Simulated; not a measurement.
# Ta5As4, r2SCAN: a self-consistent calculation at fixed positions

Program: an electronic-structure code (development build), plane waves with its own PAW datasets. The cell is strained, with displaced atoms. It was generated, and needn't be a real material.

## Input

Lengths are in Å, energies in eV and positions fractional. Keys for the starting density, mixing and convergence are left out.

```yaml
crystal:
  lattice:
    - [-0.003417, 2.3e-05, 3.501353]
    - [4.986827, -4.998164, 1.745764]
    - [4.962488, 4.970408, -1.755525]
  atoms:
    - { symbol: Ta, position: [0.999848, 0.004838, 0.004121] }
    - { symbol: As, position: [0.299274, 0.763489, 0.327602] }
    - { symbol: As, position: [0.051457, 0.663191, 0.75434] }
    - { symbol: As, position: [0.74036, 0.228733, 0.668914] }
    - { symbol: As, position: [0.935411, 0.332985, 0.223567] }
    - { symbol: Ta, position: [0.373155, 0.943307, 0.666718] }
    - { symbol: Ta, position: [0.302436, 0.333596, 0.928365] }
    - { symbol: Ta, position: [0.63419, 0.058568, 0.328662] }
    - { symbol: Ta, position: [0.694951, 0.679171, 0.054814] }
kpoints:
  mp_grid: { grid: [5, 3, 3], shift: [0.5, 0.0, 0.0] }
magnetization:
  spin_polarized: false
scf:
  occupations: { method: fermi_dirac, width: 0.0687 }
  lower_state_search: "off"
hamiltonian:
  pseudopotentials: { kind: paw }
  xc: r2scan
basis:
  ecutwfc: 500
```

## Result

- Free energy: -69184.9890 eV per cell, -7687.2210 eV per atom (its zero depends on the PAW datasets)
- Energy extrapolated to zero smearing: -69184.9612 eV per cell
- Valence electrons: 125
- k-points at the start of the run: 23
- Spin: not polarised

Electrons near each atom are the smooth valence density's integral over a sphere (radii in Å: Ta 1.40, As 1.40). The spheres may overlap, only waves up to 11 Å⁻¹ are summed, and the values aren't ionic charges.

| Atom | Electrons |
|---|---|
| Ta 1 | 11.29 |
| As 2 | 14.34 |
| As 3 | 14.28 |
| As 4 | 14.41 |
| As 5 | 14.32 |
| Ta 6 | 11.20 |
| Ta 7 | 11.23 |
| Ta 8 | 11.21 |
| Ta 9 | 11.19 |

Long-wave Fourier components of the smooth valence density, as its integral over the cell times exp(-iG·r), in electrons:

| h k l | d, Å | Re | Im |
|---|---|---|---|
| 0 1 0 | 7.062 | 10.9 | -0.14 |
| 0 0 1 | 7.022 | 10.6 | 0.68 |
| 0 1 -1 | 4.984 | -11.1 | -0.05 |
| 0 1 1 | 4.975 | -8.97 | -1.84 |
| 0 2 0 | 3.531 | -21.5 | -1.19 |
| 0 0 2 | 3.511 | -22.9 | -2.75 |
| 1 0 -1 | 3.305 | 7.50 | -1.78 |
| 1 0 0 | 3.304 | 8.51 | 1.51 |
| 1 1 -1 | 3.304 | 9.48 | 0.95 |
| 1 1 0 | 3.301 | 8.56 | -1.97 |
| 0 2 -1 | 3.157 | -6.21 | 1.15 |
| 0 2 1 | 3.152 | 13.0 | 2.07 |
| 0 1 -2 | 3.146 | 12.7 | 0.78 |
| 0 1 2 | 3.142 | -3.19 | -0.20 |

This state isn't known to be the ground state.
